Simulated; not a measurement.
# HgIO6H3YIr2Si2, a composed functional: a self-consistent calculation at fixed positions

Program: an electronic-structure code (development build), plane waves with its own PAW datasets. The cell is a stack of two films. It was generated, and needn't be a real material.

## Input

Lengths are in Å, energies in eV and positions fractional. Keys for the starting density, mixing and convergence are left out.

```yaml
crystal:
  lattice:
    - [4.525096, -0.004002, 0.021892]
    - [1.710851, -5.457836, 0.001472]
    - [0.044576, 0.011319, 9.104754]
  atoms:
    - { symbol: Hg, position: [0.396032, 0.896168, 0.126975] }
    - { symbol: I, position: [0.108401, 0.547476, 0.391016] }
    - { symbol: O, position: [0.344289, 0.768267, 0.353611] }
    - { symbol: O, position: [0.873791, 0.197859, 0.059167] }
    - { symbol: O, position: [0.924643, 0.606895, 0.19561] }
    - { symbol: H, position: [0.141389, 0.633746, 0.186758] }
    - { symbol: O, position: [0.87684, 0.328706, 0.429551] }
    - { symbol: O, position: [0.372882, 0.29089, 0.301261] }
    - { symbol: H, position: [0.417194, 0.430834, 0.268961] }
    - { symbol: O, position: [0.821802, 0.822075, 0.481987] }
    - { symbol: H, position: [0.801767, 0.960047, 0.411976] }
    - { symbol: "Y", position: [0.270736, 0.796192, 0.627102] }
    - { symbol: Ir, position: [0.978015, 0.36429, 0.715817] }
    - { symbol: Ir, position: [0.36886, 0.530016, 0.908586] }
    - { symbol: Si, position: [0.59212, 0.159739, 0.770181] }
    - { symbol: Si, position: [0.820166, 0.718802, 0.855513] }
kpoints:
  mp_grid: { grid: [4, 4, 2], shift: [0.5, 0.0, 0.0] }
magnetization:
  spin_polarized: false
scf:
  occupations: { method: gaussian, width: 0.0114 }
  lower_state_search: "off"
hamiltonian:
  pseudopotentials: { kind: paw }
  xc: { exchange: r2scan, correlation: pbesol }
basis:
  ecutwfc: 500
```

## Result

- Free energy: -53904.9521 eV per cell, -3369.0595 eV per atom (its zero depends on the PAW datasets)
- Energy extrapolated to zero smearing: -53904.9521 eV per cell
- Valence electrons: 129
- k-points at the start of the run: 16
- Spin: not polarised

Electrons near each atom are the smooth valence density's integral over a sphere (radii in Å: Hg 1.40, I 1.40, O 0.95, H 0.66, Y 1.40, Ir 1.40, Si 1.40). The spheres may overlap, only waves up to 11 Å⁻¹ are summed, and the values aren't ionic charges.

| Atom | Electrons |
|---|---|
| Hg 1 | 18.42 |
| I 2 | 16.67 |
| O 3 | 5.78 |
| O 4 | 5.32 |
| O 5 | 5.82 |
| H 6 | 0.96 |
| O 7 | 5.68 |
| O 8 | 6.08 |
| H 9 | 1.25 |
| O 10 | 6.00 |
| H 11 | 0.96 |
| Y 12 | 8.78 |
| Ir 13 | 15.94 |
| Ir 14 | 15.88 |
| Si 15 | 3.37 |
| Si 16 | 3.55 |

Long-wave Fourier components of the smooth valence density, as its integral over the cell times exp(-iG·r), in electrons:

| h k l | d, Å | Re | Im |
|---|---|---|---|
| 0 0 1 | 9.104 | -2.80 | -9.12 |
| 0 1 0 | 5.456 | -24.0 | 13.3 |
| 0 1 -1 | 4.685 | -4.69 | 7.82 |
| 0 1 1 | 4.675 | 19.7 | -10.6 |
| 0 0 2 | 4.552 | -5.52 | 5.52 |
| 1 0 0 | 4.317 | 7.59 | -23.1 |
| 1 1 0 | 4.023 | -3.14 | -7.43 |
| 1 0 1 | 3.916 | -28.8 | 3.66 |
| 1 0 -1 | 3.885 | -14.5 | -9.97 |
| 1 1 1 | 3.690 | 12.5 | 2.05 |
| 1 1 -1 | 3.670 | 6.33 | -18.0 |
| 0 1 -2 | 3.500 | 1.78 | 38.0 |
| 0 1 2 | 3.491 | 9.70 | -21.7 |
| 1 0 2 | 3.148 | 1.94 | 6.69 |

This state isn't known to be the ground state.
